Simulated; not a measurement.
# K2CaC2O6, PBE: a self-consistent calculation at fixed positions

Program: an electronic-structure code (development build), plane waves with its own PAW datasets. The cell is strained, with displaced atoms. It was generated, and needn't be a real material.

## Input

Lengths are in Å, energies in eV and positions fractional. Keys for the starting density, mixing and convergence are left out.

```yaml
crystal:
  lattice:
    - [5.277792, 0.008911, 0.011488]
    - [-2.631179, 4.587952, -0.012397]
    - [-2.623415, 1.517711, 5.932396]
  atoms:
    - { symbol: K, position: [0.221178, 0.792217, 0.62626] }
    - { symbol: K, position: [0.789358, 0.21122, 0.361984] }
    - { symbol: Ca, position: [0.005668, 0.99845, 0.999733] }
    - { symbol: C, position: [0.587394, 0.398508, 0.771382] }
    - { symbol: C, position: [0.404362, 0.598161, 0.215387] }
    - { symbol: O, position: [0.725984, 0.273517, 0.763073] }
    - { symbol: O, position: [0.724588, 0.675014, 0.774296] }
    - { symbol: O, position: [0.302099, 0.276718, 0.756374] }
    - { symbol: O, position: [0.285768, 0.736934, 0.235757] }
    - { symbol: O, position: [0.68656, 0.729166, 0.237315] }
    - { symbol: O, position: [0.291568, 0.30442, 0.252886] }
kpoints:
  mp_grid: { grid: [4, 4, 3], shift: [0.5, 0.5, 0.5] }
magnetization:
  spin_polarized: false
scf:
  occupations: { method: fermi_dirac }
  lower_state_search: "off"
hamiltonian:
  pseudopotentials: { kind: paw }
  xc: pbe
basis:
  ecutwfc: 420
```

## Result

- Free energy: -8805.4546 eV per cell, -800.4959 eV per atom (its zero depends on the PAW datasets)
- Energy extrapolated to zero smearing: -8805.4546 eV per cell
- Valence electrons: 72
- k-points at the start of the run: 24
- Spin: not polarised

Electrons near each atom are the smooth valence density's integral over a sphere (radii in Å: K 1.40, Ca 1.40, C 1.06, O 0.95). The spheres may overlap, only waves up to 11 Å⁻¹ are summed, and the values aren't ionic charges.

| Atom | Electrons |
|---|---|
| K 1 | 7.88 |
| K 2 | 7.89 |
| Ca 3 | 8.69 |
| C 4 | 6.25 |
| C 5 | 6.13 |
| O 6 | 6.07 |
| O 7 | 6.01 |
| O 8 | 5.99 |
| O 9 | 6.05 |
| O 10 | 6.02 |
| O 11 | 5.94 |

Long-wave Fourier components of the smooth valence density, as its integral over the cell times exp(-iG·r), in electrons:

| h k l | d, Å | Re | Im |
|---|---|---|---|
| 0 0 1 | 5.940 | 1.68 | -0.36 |
| 0 1 0 | 4.450 | -0.87 | -0.22 |
| 1 0 0 | 4.441 | -2.53 | -0.41 |
| 1 -1 -1 | 4.421 | -0.93 | -0.42 |
| 0 1 1 | 4.077 | 8.65 | -0.15 |
| 1 -1 0 | 4.075 | 8.04 | -0.63 |
| 1 0 -1 | 4.072 | 8.18 | 0.28 |
| 0 1 -1 | 3.202 | -1.69 | 1.85 |
| 1 0 1 | 3.198 | -0.70 | 1.69 |
| 1 -1 -2 | 3.182 | -1.53 | -1.40 |
| 0 0 2 | 2.970 | -25.7 | 0.73 |
| 1 -1 1 | 2.817 | 24.4 | -0.19 |
| 0 1 2 | 2.812 | 25.0 | 0.67 |
| 1 0 -2 | 2.810 | 26.1 | -1.19 |

This state isn't known to be the ground state.
